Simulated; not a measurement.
# Ca2Ir2Au6, r2SCAN: a self-consistent calculation at fixed positions

Program: an electronic-structure code (development build), plane waves with its own PAW datasets. The cell is a known structure type with other elements put in, at an estimated volume. It was generated, and needn't be a real material.

## Input

Lengths are in Å, energies in eV and positions fractional. Keys for the starting density, mixing and convergence are left out.

```yaml
crystal:
  lattice:
    - [3.626874, 0.0, 0.0]
    - [1.8134365, -5.68766485, 0.0]
    - [0.0, 0.0, -8.41640726]
  atoms:
    - { symbol: Ca, position: [0.7502, 0.4996, 0.75] }
    - { symbol: Ca, position: [0.2498, 0.5004, 0.25] }
    - { symbol: Ir, position: [0.0, 0.0, 0.0] }
    - { symbol: Ir, position: [0.0, 0.0, 0.5] }
    - { symbol: Au, position: [0.0756, 0.8488, 0.75] }
    - { symbol: Au, position: [0.9244, 0.1512, 0.25] }
    - { symbol: Au, position: [0.3724, 0.2552, 0.5505] }
    - { symbol: Au, position: [0.6276, 0.7448, 0.0505] }
    - { symbol: Au, position: [0.6276, 0.7448, 0.4495] }
    - { symbol: Au, position: [0.3724, 0.2552, 0.9495] }
kpoints:
  mp_grid: { grid: [5, 3, 2], shift: [0.5, 0.5, 0.0] }
magnetization:
  spin_polarized: false
scf:
  occupations: { method: fermi_dirac }
  lower_state_search: "off"
hamiltonian:
  pseudopotentials: { kind: paw }
  xc: r2scan
basis:
  ecutwfc: 500
```

## Result

- Free energy: -106512.1107 eV per cell, -10651.2111 eV per atom (its zero depends on the PAW datasets)
- Energy extrapolated to zero smearing: -106511.9828 eV per cell
- Valence electrons: 168
- k-points at the start of the run: 16
- Spin: not polarised

Electrons near each atom are the smooth valence density's integral over a sphere (radii in Å: Ca 1.40, Ir 1.40, Au 1.40). The spheres may overlap, only waves up to 11 Å⁻¹ are summed, and the values aren't ionic charges.

| Atom | Electrons |
|---|---|
| Ca 1 | 8.77 |
| Ca 2 | 8.77 |
| Ir 3 | 17.15 |
| Ir 4 | 17.15 |
| Au 5 | 18.50 |
| Au 6 | 18.50 |
| Au 7 | 18.32 |
| Au 8 | 18.32 |
| Au 9 | 18.32 |
| Au 10 | 18.32 |

Long-wave Fourier components of the smooth valence density, as its integral over the cell times exp(-iG·r), in electrons:

| h k l | d, Å | Re | Im |
|---|---|---|---|
| 0 1 0 | 5.688 | 29.6 | 0.00 |
| 0 1 1 | 4.713 | -5.84 | 0.00 |
| 0 1 -1 | 4.713 | 5.84 | 0.00 |
| 0 0 2 | 4.208 | 29.4 | 0.00 |
| 1 0 0 | 3.455 | 9.42 | 0.00 |
| 1 1 0 | 3.455 | 9.41 | 0.00 |
| 0 1 2 | 3.383 | 18.2 | 0.00 |
| 0 1 -2 | 3.383 | 18.2 | 0.00 |
| 1 0 1 | 3.197 | 10.6 | 0.00 |
| 1 0 -1 | 3.197 | -10.6 | 0.00 |
| 1 1 1 | 3.197 | -10.6 | 0.00 |
| 1 1 -1 | 3.197 | 10.6 | 0.00 |
| 0 2 0 | 2.844 | -22.3 | 0.00 |
| 0 2 1 | 2.694 | -20.8 | 0.00 |

This state isn't known to be the ground state.
